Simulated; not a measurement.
# Pr2O2Br2, PBE: a self-consistent calculation at fixed positions

Program: an electronic-structure code (development build), plane waves with its own PAW datasets. The cell matches entry 2232654 of the Crystallography Open Database, at 0.991 times its volume per atom.

## Input

Lengths are in Å, energies in eV and positions fractional. Keys for the starting density, mixing and convergence are left out.

```yaml
crystal:
  lattice:
    - [4.05504703, 0.0, 0.0]
    - [0.0, 4.05504703, 0.0]
    - [0.0, 0.0, 7.44477163]
  atoms:
    - { symbol: Pr, position: [0.25, 0.25, 0.15763], spin: 2, spin_axis: [0.38578, 0.3419, -0.8569] }
    - { symbol: Pr, position: [0.75, 0.75, 0.84237], spin: 2, spin_axis: [-0.84635, -0.43414, -0.30855] }
    - { symbol: O, position: [0.75, 0.25, 0.0] }
    - { symbol: O, position: [0.25, 0.75, 0.0] }
    - { symbol: Br, position: [0.25, 0.25, 0.64087] }
    - { symbol: Br, position: [0.75, 0.75, 0.35913] }
kpoints:
  mp_grid: { grid: [5, 5, 3], shift: [0.5, 0.5, 0.5] }
magnetization:
  noncollinear: true
  spin_orbit: false
scf:
  occupations: { method: fermi_dirac }
hamiltonian:
  pseudopotentials: { kind: paw }
  xc: pbe
basis:
  ecutwfc: 420
```

## Result

- Free energy: -20582.5712 eV per cell, -3430.4285 eV per atom (its zero depends on the PAW datasets)
- Energy extrapolated to zero smearing: -20582.4211 eV per cell
- Valence electrons: 52
- k-points at the start of the run: 12
- Spin: spinor wavefunctions
- Total spin moment of the cell: about (-1.5, -0.3, -3.7) μB

Electrons near each atom are the smooth valence density's integral over a sphere (radii in Å: Pr 1.40, O 0.95, Br 1.40). The spheres may overlap, only waves up to 11 Å⁻¹ are summed, and the values aren't ionic charges. The spin moments are the program's own, under a smooth weight round each atom that overlaps its neighbours', so an atom can show some of a neighbour's spin and they needn't add up to the total.

| Atom | Electrons | Spin moment (x, y, z), μB |
|---|---|---|
| Pr 1 | 10.47 | -0.68, -0.14, -1.72 |
| Pr 2 | 10.47 | -0.68, -0.14, -1.72 |
| O 3 | 5.71 | -0.01, 0.00, -0.02 |
| O 4 | 5.71 | -0.01, 0.00, -0.02 |
| Br 5 | 6.12 | 0.00, 0.00, 0.01 |
| Br 6 | 6.12 | 0.00, 0.00, 0.01 |

Long-wave Fourier components of the smooth valence density, as its integral over the cell times exp(-iG·r), in electrons:

| h k l | d, Å | Re | Im |
|---|---|---|---|
| 0 0 1 | 7.445 | 15.9 | 0.00 |
| 0 0 2 | 3.722 | 2.81 | 0.00 |
| 0 1 1 | 3.561 | -5.72 | 0.00 |
| 0 1 -1 | 3.561 | 5.72 | 0.00 |
| 1 0 1 | 3.561 | -5.72 | 0.00 |
| 1 0 -1 | 3.561 | 5.72 | 0.00 |
| 1 1 0 | 2.867 | -7.00 | 0.00 |
| 1 -1 0 | 2.867 | 7.00 | 0.00 |
| 0 1 2 | 2.742 | -13.8 | 0.00 |
| 0 1 -2 | 2.742 | 13.8 | 0.00 |
| 1 0 2 | 2.742 | -13.8 | 0.00 |
| 1 0 -2 | 2.742 | 13.8 | 0.00 |
| 1 1 1 | 2.676 | 6.02 | 0.00 |
| 1 1 -1 | 2.676 | 6.02 | 0.00 |

This state isn't known to be the ground state. An open f shell has many self-consistent states, and a run often ends in a higher one.
